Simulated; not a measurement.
# Ba2B2O6Ni, r2SCAN: a self-consistent calculation at fixed positions

Program: an electronic-structure code (development build), plane waves with its own PAW datasets. The cell is a known structure type with other elements put in, at an estimated volume. It was generated, and needn't be a real material.

## Input

Lengths are in Å, energies in eV and positions fractional. Keys for the starting density, mixing and convergence are left out.

```yaml
crystal:
  lattice:
    - [2.64965433, 4.58933298, 0.0]
    - [-2.64965433, 4.58933298, 0.0]
    - [0.0, -3.05955532, 5.46164084]
  atoms:
    - { symbol: Ba, position: [0.22414, 0.22414, 0.67242] }
    - { symbol: Ba, position: [0.77586, 0.77586, 0.32758] }
    - { symbol: B, position: [0.4099, 0.4099, 0.2297] }
    - { symbol: B, position: [0.5901, 0.5901, 0.7703] }
    - { symbol: O, position: [0.2606, 0.7083, 0.2295] }
    - { symbol: O, position: [0.2606, 0.2606, 0.2295] }
    - { symbol: O, position: [0.7083, 0.2606, 0.2295] }
    - { symbol: O, position: [0.7394, 0.2917, 0.7705] }
    - { symbol: O, position: [0.2917, 0.7394, 0.7705] }
    - { symbol: O, position: [0.7394, 0.7394, 0.7705] }
    - { symbol: Ni, position: [0.0, 0.0, 0.0] }
kpoints:
  mp_grid: { grid: [4, 4, 4], shift: [0.0, 0.0, 0.0] }
magnetization:
  spin_polarized: false
scf:
  occupations: { method: fermi_dirac, width: 0.1261 }
  lower_state_search: "off"
hamiltonian:
  pseudopotentials: { kind: paw }
  xc: r2scan
basis:
  ecutwfc: 500
```

## Result

- Free energy: -21510.5126 eV per cell, -1955.5011 eV per atom (its zero depends on the PAW datasets)
- Energy extrapolated to zero smearing: -21510.3870 eV per cell
- Valence electrons: 80
- k-points at the start of the run: 13
- Spin: not polarised

Electrons near each atom are the smooth valence density's integral over a sphere (radii in Å: Ba 1.40, B 1.15, O 0.95, Ni 1.38). The spheres may overlap, only waves up to 11 Å⁻¹ are summed, and the values aren't ionic charges.

| Atom | Electrons |
|---|---|
| Ba 1 | 7.43 |
| Ba 2 | 7.43 |
| B 3 | 5.49 |
| B 4 | 5.49 |
| O 5 | 5.90 |
| O 6 | 5.90 |
| O 7 | 5.90 |
| O 8 | 5.90 |
| O 9 | 5.90 |
| O 10 | 5.90 |
| Ni 11 | 17.46 |

Long-wave Fourier components of the smooth valence density, as the integral over the cell of the density times exp(-iG·r), in electrons:

| h k l | d, Å | Re | Im |
|---|---|---|---|
| 0 0 1 | 5.462 | 14.6 | 0.00 |
| 1 1 -1 | 4.419 | 10.0 | 0.00 |
| 0 1 0 | 4.419 | 10.0 | 0.00 |
| 1 0 0 | 4.419 | 10.0 | 0.00 |
| 1 1 0 | 4.004 | 16.7 | 0.00 |
| 0 1 -1 | 4.004 | 16.7 | 0.00 |
| 1 0 -1 | 4.004 | 16.7 | 0.00 |
| 0 1 1 | 3.056 | 7.86 | 0.00 |
| 1 0 1 | 3.056 | 7.86 | 0.00 |
| 1 1 -2 | 3.056 | 7.86 | 0.00 |
| 0 0 2 | 2.731 | -17.2 | 0.00 |
| 0 1 -2 | 2.667 | 23.9 | 0.00 |
| 1 0 -2 | 2.667 | 23.9 | 0.00 |
| 1 1 1 | 2.667 | 23.9 | 0.00 |

This state isn't known to be the ground state. Spin polarisation was switched off, and a magnetic state may lie much lower.
